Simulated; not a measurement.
# F6KTl2Mo, PBE: a self-consistent calculation at fixed positions

Program: an electronic-structure code (development build), plane waves with its own PAW datasets. The cell is a slab in vacuum. It was generated, and needn't be a real material.

## Input

Lengths are in Å, energies in eV and positions fractional. Keys for the starting density, mixing and convergence are left out.

```yaml
crystal:
  lattice:
    - [6.264634, 0.0, 0.0]
    - [-3.09758, 13.781141, 0.0]
    - [0.0, 0.0, 14.276117]
  atoms:
    - { symbol: F, position: [0.872453, 0.369073, 0.053507] }
    - { symbol: F, position: [0.371435, 0.874425, 0.035384] }
    - { symbol: F, position: [0.739364, 0.063235, 0.134732] }
    - { symbol: F, position: [0.242664, 0.575484, 0.118239] }
    - { symbol: F, position: [0.743265, 0.563876, 0.141208] }
    - { symbol: F, position: [0.929893, 0.871226, 0.033562] }
    - { symbol: K, position: [0.631767, 0.914322, 0.138919] }
    - { symbol: Tl, position: [0.385078, 0.389477, 0.056357] }
    - { symbol: Tl, position: [0.252699, 0.061568, 0.108623] }
    - { symbol: Mo, position: [0.821599, 0.203278, 0.088653] }
kpoints:
  mp_grid: { grid: [3, 2, 1], shift: [0.5, 0.5, 0.0] }
magnetization:
  spin_polarized: false
scf:
  occupations: { method: fermi_dirac }
  lower_state_search: "off"
hamiltonian:
  pseudopotentials: { kind: paw }
  xc: pbe
basis:
  ecutwfc: 420
```

## Result

- Free energy: -34219.4980 eV per cell, -3421.9498 eV per atom (its zero depends on the PAW datasets)
- Energy extrapolated to zero smearing: -34219.0288 eV per cell
- Valence electrons: 91
- k-points at the start of the run: 3
- Spin: not polarised

Electrons near each atom are the smooth valence density's integral over a sphere (radii in Å: F 0.96, K 1.40, Tl 1.40, Mo 1.40). The spheres may overlap, only waves up to 11 Å⁻¹ are summed, and the values aren't ionic charges.

| Atom | Electrons |
|---|---|
| F 1 | 6.55 |
| F 2 | 6.54 |
| F 3 | 6.70 |
| F 4 | 6.41 |
| F 5 | 6.41 |
| F 6 | 6.49 |
| K 7 | 8.09 |
| Tl 8 | 11.02 |
| Tl 9 | 11.06 |
| Mo 10 | 12.10 |

Long-wave Fourier components of the smooth valence density, as its integral over the cell times exp(-iG·r), in electrons:

| h k l | d, Å | Re | Im |
|---|---|---|---|
| 0 0 1 | 14.276 | 72.9 | -46.5 |
| 0 1 0 | 13.781 | 11.7 | -12.3 |
| 0 1 1 | 9.915 | 2.39 | -17.9 |
| 0 1 -1 | 9.915 | 14.5 | -3.81 |
| 0 0 2 | 7.138 | 31.1 | -67.2 |
| 0 2 0 | 6.891 | 15.9 | 8.31 |
| 0 1 2 | 6.338 | -9.51 | -15.6 |
| 0 1 -2 | 6.338 | 12.1 | 2.39 |
| 0 2 1 | 6.205 | 4.16 | -0.51 |
| 0 2 -1 | 6.205 | 15.3 | 24.7 |
| 1 0 0 | 6.112 | -2.31 | 7.72 |
| 1 -1 0 | 6.106 | -6.29 | 8.70 |
| 1 0 1 | 5.619 | 6.45 | 6.32 |
| 1 0 -1 | 5.619 | -8.05 | 1.32 |

This state isn't known to be the ground state.
